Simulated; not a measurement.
# B2Ru3Sm, PBE: a self-consistent calculation at fixed positions

Program: an electronic-structure code (development build), plane waves with its own PAW datasets. The cell is strained, with displaced atoms. It was generated, and needn't be a real material.

## Input

Lengths are in Å, energies in eV and positions fractional. Keys for the starting density, mixing and convergence are left out.

```yaml
crystal:
  lattice:
    - [5.773959, 0.070776, 0.009321]
    - [-2.825686, 4.81673, 0.003905]
    - [0.005046, 0.005355, 3.022475]
  atoms:
    - { symbol: B, position: [0.352009, 0.712084, 0.000313] }
    - { symbol: B, position: [0.669825, 0.337062, 0.969109] }
    - { symbol: Ru, position: [0.500095, 0.014269, 0.47217] }
    - { symbol: Ru, position: [0.511022, 0.520196, 0.452154] }
    - { symbol: Ru, position: [0.980214, 0.488835, 0.470377] }
    - { symbol: Sm, position: [0.0325, 0.98916, 0.03843] }
kpoints:
  mp_grid: { grid: [4, 4, 6], shift: [0.0, 0.5, 0.0] }
magnetization:
  spin_polarized: false
scf:
  occupations: { method: fermi_dirac }
  lower_state_search: "off"
hamiltonian:
  pseudopotentials: { kind: paw }
  xc: pbe
basis:
  ecutwfc: 420
```

## Result

- Free energy: -26190.1361 eV per cell, -4365.0227 eV per atom (its zero depends on the PAW datasets)
- Energy extrapolated to zero smearing: -26189.7746 eV per cell
- Valence electrons: 70
- k-points at the start of the run: 48
- Spin: not polarised

Electrons near each atom are the smooth valence density's integral over a sphere (radii in Å: B 1.15, Ru 1.40, Sm 1.40). The spheres may overlap, only waves up to 11 Å⁻¹ are summed, and the values aren't ionic charges.

| Atom | Electrons |
|---|---|
| B 1 | 3.01 |
| B 2 | 3.12 |
| Ru 3 | 15.54 |
| Ru 4 | 15.27 |
| Ru 5 | 15.29 |
| Sm 6 | 13.81 |

Long-wave Fourier components of the smooth valence density, as its integral over the cell times exp(-iG·r), in electrons:

| h k l | d, Å | Re | Im |
|---|---|---|---|
| 1 0 0 | 5.016 | -3.56 | 0.21 |
| 1 -1 0 | 4.907 | -3.73 | -4.68 |
| 0 1 0 | 4.851 | -2.44 | 0.67 |
| 0 0 1 | 3.022 | -17.1 | -8.23 |
| 2 -1 0 | 2.886 | 0.59 | -4.55 |
| 1 1 0 | 2.852 | 1.22 | -4.44 |
| 1 -2 0 | 2.792 | 0.99 | -5.51 |
| 1 0 1 | 2.594 | 13.7 | -2.39 |
| 1 0 -1 | 2.584 | 14.0 | -3.50 |
| 1 -1 1 | 2.575 | 13.6 | -2.54 |
| 1 -1 -1 | 2.572 | 14.3 | 0.01 |
| 0 1 1 | 2.569 | 14.4 | 1.56 |
| 0 1 -1 | 2.561 | 13.6 | 0.25 |
| 2 0 0 | 2.508 | 29.2 | -1.77 |

This state isn't known to be the ground state.
